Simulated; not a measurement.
# Cr2Sb2, PBE: a self-consistent calculation at fixed positions

Program: an electronic-structure code (development build), plane waves with its own PAW datasets. The cell is a known structure type with other elements put in, at an estimated volume. It was generated, and needn't be a real material.

## Input

Lengths are in Å, energies in eV and positions fractional. Keys for the starting density, mixing and convergence are left out.

```yaml
crystal:
  lattice:
    - [0.0, 5.865502, 5.865502]
    - [2.932751, 0.0, 2.932751]
    - [2.932751, 2.932751, 0.0]
  atoms:
    - { symbol: Cr, position: [0.0, 0.0, 0.0], spin: 2.15, spin_axis: [-0.11152, -0.95832, 0.26302] }
    - { symbol: Sb, position: [0.125, 0.25, 0.25] }
    - { symbol: Cr, position: [0.5, 0.0, 0.0], spin: 2.15, spin_axis: [0.85368, -0.49742, -0.1543] }
    - { symbol: Sb, position: [0.625, 0.25, 0.25] }
kpoints:
  mp_grid: { grid: [3, 5, 5], shift: [0.0, 0.0, 0.0] }
magnetization:
  noncollinear: true
  spin_orbit: false
scf:
  occupations: { method: gaussian, width: 0.064 }
hamiltonian:
  pseudopotentials: { kind: paw }
  xc: pbe
basis:
  ecutwfc: 420
```

## Result

The moments were held by a constraint that the input above leaves out: spin_locking {"lock_directions": true}.

- Free energy: -19721.5403 eV per cell, -4930.3851 eV per atom (its zero depends on the PAW datasets)
- Energy extrapolated to zero smearing: -19721.5378 eV per cell
- Valence electrons: 58
- k-points at the start of the run: 24
- Spin: spinor wavefunctions
- Total spin moment of the cell: about (2.2, -4.3, 0.3) μB

Electrons near each atom are the smooth valence density's integral over a sphere (radii in Å: Cr 1.40, Sb 1.40). The spheres may overlap, only waves up to 11 Å⁻¹ are summed, and the values aren't ionic charges. The spin moments are the program's own, under a smooth weight round each atom that overlaps its neighbours', so an atom can show some of a neighbour's spin and they needn't add up to the total.

| Atom | Electrons | Spin moment (x, y, z), μB |
|---|---|---|
| Cr 1 | 13.34 | -0.31, -2.63, 0.72 |
| Sb 2 | 13.41 | -0.01, 0.09, -0.02 |
| Cr 3 | 13.34 | 2.35, -1.36, -0.43 |
| Sb 4 | 13.41 | -0.07, 0.06, 0.01 |

Long-wave Fourier components of the smooth valence density, as the integral over the cell of the density times exp(-iG·r), in electrons:

| h k l | d, Å | Re | Im |
|---|---|---|---|
| 0 0 1 | 3.386 | 20.1 | -19.6 |
| 0 1 0 | 3.386 | 20.1 | -19.6 |
| 2 0 0 | 3.386 | 20.1 | -19.6 |
| 2 1 1 | 3.386 | 20.1 | 19.6 |
| 0 1 1 | 2.933 | 1.03 | 0.00 |
| 2 0 1 | 2.933 | 1.03 | 0.00 |
| 2 1 0 | 2.933 | 1.03 | 0.00 |
| 0 1 -1 | 2.074 | 26.1 | 0.00 |
| 2 0 -1 | 2.074 | 26.1 | 0.00 |
| 2 1 2 | 2.074 | 26.1 | 0.00 |
| 2 2 1 | 2.074 | 26.1 | 0.00 |
| 2 -1 0 | 2.074 | 26.1 | 0.00 |
| 4 1 1 | 2.074 | 26.1 | 0.00 |
| 0 1 2 | 1.768 | 11.5 | 9.83 |
